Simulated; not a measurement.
# Pd2Cr4O8, LDA: a self-consistent calculation at fixed positions

Program: an electronic-structure code (development build), plane waves with its own PAW datasets. The cell is a slab in vacuum. It was generated, and needn't be a real material.

## Input

Lengths are in Å, energies in eV and positions fractional. Keys for the starting density, mixing and convergence are left out.

```yaml
crystal:
  lattice:
    - [6.227316, 0.0, 0.0]
    - [3.034849, 5.190597, 0.0]
    - [0.0, 0.0, 20.99248224]
  atoms:
    - { symbol: Pd, position: [0.280122, 0.3235, 0.50155781] }
    - { symbol: Pd, position: [0.971654, 0.944859, 0.44740796] }
    - { symbol: Cr, position: [0.792456, 0.779095, 0.59458575] }
    - { symbol: Cr, position: [0.806144, 0.253369, 0.59099839] }
    - { symbol: Cr, position: [0.300736, 0.76178, 0.59509314] }
    - { symbol: Cr, position: [0.619274, 0.633416, 0.47574372] }
    - { symbol: O, position: [0.497951, 0.476537, 0.53758756] }
    - { symbol: O, position: [0.786754, 0.335085, 0.41047287] }
    - { symbol: O, position: [0.909195, 0.496231, 0.53425814] }
    - { symbol: O, position: [0.96471, 0.9467, 0.54944928] }
    - { symbol: O, position: [0.483575, 0.919228, 0.53696563] }
    - { symbol: O, position: [0.788842, 0.771068, 0.41219613] }
    - { symbol: O, position: [0.301804, 0.297898, 0.40490686] }
    - { symbol: O, position: [0.339082, 0.773011, 0.4234164] }
kpoints:
  mp_grid: { grid: [4, 4, 1], shift: [0.0, 0.0, 0.0] }
magnetization:
  spin_polarized: false
scf:
  occupations: { method: fermi_dirac, width: 0.0139 }
  lower_state_search: "off"
hamiltonian:
  pseudopotentials: { kind: paw }
  xc: lda
efield:
  axis: 3
  dipole_correction: true
  amplitude: -0.257
basis:
  ecutwfc: 420
```

## Result

- Free energy: -31398.1447 eV per cell, -2242.7246 eV per atom (its zero depends on the PAW datasets)
- Energy extrapolated to zero smearing: -31398.1339 eV per cell
- Valence electrons: 140
- k-points at the start of the run: 10
- Spin: not polarised

Electrons near each atom are the smooth valence density's integral over a sphere (radii in Å: Pd 1.40, Cr 1.40, O 0.95). The spheres may overlap, only waves up to 11 Å⁻¹ are summed, and the values aren't ionic charges.

| Atom | Electrons |
|---|---|
| Pd 1 | 17.13 |
| Pd 2 | 17.12 |
| Cr 3 | 13.34 |
| Cr 4 | 13.51 |
| Cr 5 | 13.25 |
| Cr 6 | 14.07 |
| O 7 | 5.64 |
| O 8 | 5.30 |
| O 9 | 5.60 |
| O 10 | 5.64 |
| O 11 | 5.55 |
| O 12 | 5.33 |
| O 13 | 5.20 |
| O 14 | 5.43 |

Long-wave Fourier components of the smooth valence density, as its integral over the cell times exp(-iG·r), in electrons:

| h k l | d, Å | Re | Im |
|---|---|---|---|
| 0 0 1 | 20.992 | -126 | 8.67 |
| 0 0 2 | 10.496 | 90.1 | -13.1 |
| 0 0 3 | 6.997 | -44.2 | 11.5 |
| 1 0 0 | 5.376 | 3.90 | 11.5 |
| 1 1 0 | 5.304 | 11.8 | -3.27 |
| 0 0 4 | 5.248 | 2.84 | -5.23 |
| 1 0 1 | 5.208 | -7.00 | -9.75 |
| 1 0 -1 | 5.208 | 1.40 | -8.51 |
| 0 1 0 | 5.191 | -1.47 | 16.3 |
| 1 1 1 | 5.143 | -7.40 | 6.45 |
| 1 1 -1 | 5.143 | -11.6 | -0.85 |
| 0 1 1 | 5.039 | -2.46 | -13.8 |
| 0 1 -1 | 5.039 | 6.83 | -13.7 |
| 1 0 2 | 4.785 | 6.35 | 4.34 |

This state isn't known to be the ground state.
